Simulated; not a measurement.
# Mg4O4H4F3, PBE: a self-consistent calculation at fixed positions

Program: an electronic-structure code (development build), plane waves with its own PAW datasets. The cell is a crystal's, with a point defect. It was generated, and needn't be a real material.

## Input

Lengths are in Å, energies in eV and positions fractional. Keys for the starting density, mixing and convergence are left out.

```yaml
crystal:
  lattice:
    - [10.208671, 0.038743, 0.007465]
    - [0.01175, 3.106828, 0.011582]
    - [0.003446, 0.017627, 4.742233]
  atoms:
    - { symbol: Mg, position: [0.132991, 0.734463, 0.512708] }
    - { symbol: Mg, position: [0.36894, 0.257167, 0.014454] }
    - { symbol: Mg, position: [0.62798, 0.757187, 0.988777] }
    - { symbol: Mg, position: [0.868031, 0.25214, 0.482135] }
    - { symbol: O, position: [0.449239, 0.748955, 0.778966] }
    - { symbol: O, position: [0.048429, 0.244936, 0.276728] }
    - { symbol: O, position: [0.950588, 0.75936, 0.717267] }
    - { symbol: O, position: [0.544949, 0.248382, 0.226594] }
    - { symbol: H, position: [0.926234, 0.745885, 0.911976] }
    - { symbol: H, position: [0.57523, 0.241922, 0.415135] }
    - { symbol: H, position: [0.424828, 0.74972, 0.582811] }
    - { symbol: H, position: [0.076281, 0.245082, 0.083717] }
    - { symbol: F, position: [0.299194, 0.741445, 0.247055] }
    - { symbol: F, position: [0.705089, 0.2621, 0.753316] }
    - { symbol: F, position: [0.794192, 0.745688, 0.253402] }
kpoints:
  mp_grid: { grid: [2, 6, 4], shift: [0.5, 0.0, 0.0] }
magnetization:
  spin_polarized: false
scf:
  occupations: { method: fermi_dirac }
  lower_state_search: "off"
hamiltonian:
  pseudopotentials: { kind: paw }
  xc: pbe
basis:
  ecutwfc: 420
```

## Result

- Free energy: -12467.4307 eV per cell, -831.1620 eV per atom (its zero depends on the PAW datasets)
- Energy extrapolated to zero smearing: -12467.4232 eV per cell
- Valence electrons: 89
- k-points at the start of the run: 24
- Spin: not polarised

Electrons near each atom are the smooth valence density's integral over a sphere (radii in Å: Mg 1.40, O 0.95, H 0.66, F 0.96). The spheres may overlap, only waves up to 11 Å⁻¹ are summed, and the values aren't ionic charges.

| Atom | Electrons |
|---|---|
| Mg 1 | 9.26 |
| Mg 2 | 9.52 |
| Mg 3 | 9.52 |
| Mg 4 | 9.59 |
| O 5 | 5.91 |
| O 6 | 5.91 |
| O 7 | 5.92 |
| O 8 | 5.94 |
| H 9 | 1.08 |
| H 10 | 1.11 |
| H 11 | 1.06 |
| H 12 | 1.07 |
| F 13 | 6.75 |
| F 14 | 6.75 |
| F 15 | 6.76 |

Long-wave Fourier components of the smooth valence density, as its integral over the cell times exp(-iG·r), in electrons:

| h k l | d, Å | Re | Im |
|---|---|---|---|
| 1 0 0 | 10.208 | -2.39 | 6.29 |
| 2 0 0 | 5.104 | 1.19 | 4.05 |
| 0 0 1 | 4.742 | -0.10 | -6.82 |
| 1 0 1 | 4.303 | -29.3 | -1.87 |
| 1 0 -1 | 4.298 | -17.7 | 1.20 |
| 2 0 1 | 3.477 | 0.45 | 4.41 |
| 2 0 -1 | 3.472 | 0.14 | -4.62 |
| 3 0 0 | 3.403 | 4.00 | -4.08 |
| 0 1 0 | 3.107 | -1.22 | 5.59 |
| 1 1 0 | 2.978 | 5.33 | 1.96 |
| 1 -1 0 | 2.966 | -5.32 | -0.56 |
| 3 0 1 | 2.767 | 23.1 | 3.92 |
| 3 0 -1 | 2.763 | 16.9 | -4.00 |
| 2 1 0 | 2.663 | 8.44 | -4.34 |

This state isn't known to be the ground state.
